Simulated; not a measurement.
# Ru2Lu2, r2SCAN: a self-consistent calculation at fixed positions

Program: an electronic-structure code (development build), plane waves with its own PAW datasets. The cell is strained, with displaced atoms. It was generated, and needn't be a real material.

## Input

Lengths are in Å, energies in eV and positions fractional. Keys for the starting density, mixing and convergence are left out.

```yaml
crystal:
  lattice:
    - [6.81686, 0.144476, -0.043295]
    - [0.072238, 3.302201, -0.051061]
    - [-0.021647, -0.051061, 3.337982]
  atoms:
    - { symbol: Ru, position: [0.257585, 0.539904, 0.530847] }
    - { symbol: Ru, position: [0.746158, 0.592488, 0.518358] }
    - { symbol: Lu, position: [0.008623, 0.002083, 0.969445] }
    - { symbol: Lu, position: [0.532724, 0.02306, 0.989363] }
kpoints:
  mp_grid: { grid: [3, 6, 5], shift: [0.5, 0.5, 0.0] }
magnetization:
  spin_polarized: false
scf:
  occupations: { method: fermi_dirac, width: 0.015 }
  lower_state_search: "off"
hamiltonian:
  pseudopotentials: { kind: paw }
  xc: r2scan
basis:
  ecutwfc: 500
```

## Result

- Free energy: -41269.8209 eV per cell, -10317.4552 eV per atom (its zero depends on the PAW datasets)
- Energy extrapolated to zero smearing: -41269.8189 eV per cell
- Valence electrons: 82
- k-points at the start of the run: 45
- Spin: not polarised

Electrons near each atom are the smooth valence density's integral over a sphere (radii in Å: Ru 1.40, Lu 1.40). The spheres may overlap, only waves up to 11 Å⁻¹ are summed, and the values aren't ionic charges.

| Atom | Electrons |
|---|---|
| Ru 1 | 15.10 |
| Ru 2 | 15.30 |
| Lu 3 | 23.12 |
| Lu 4 | 23.22 |

Long-wave Fourier components of the smooth valence density, as the integral over the cell of the density times exp(-iG·r), in electrons:

| h k l | d, Å | Re | Im |
|---|---|---|---|
| 1 0 0 | 6.812 | -0.59 | 3.46 |
| 2 0 0 | 3.406 | 13.7 | -8.91 |
| 0 0 1 | 3.337 | 15.2 | 8.02 |
| 0 1 0 | 3.299 | 17.1 | 5.60 |
| 1 1 0 | 3.020 | -1.32 | 5.82 |
| 1 0 -1 | 3.011 | 0.04 | 0.42 |
| 1 0 1 | 2.982 | 1.42 | 4.48 |
| 1 -1 0 | 2.920 | 3.50 | 1.82 |
| 2 1 0 | 2.422 | 41.3 | -16.2 |
| 2 0 -1 | 2.398 | 42.2 | -9.15 |
| 0 1 -1 | 2.382 | 43.0 | -9.89 |
| 2 0 1 | 2.369 | 42.9 | -6.34 |
| 2 -1 0 | 2.321 | 41.2 | 0.28 |
| 0 1 1 | 2.311 | 40.4 | -6.32 |

This state isn't known to be the ground state.
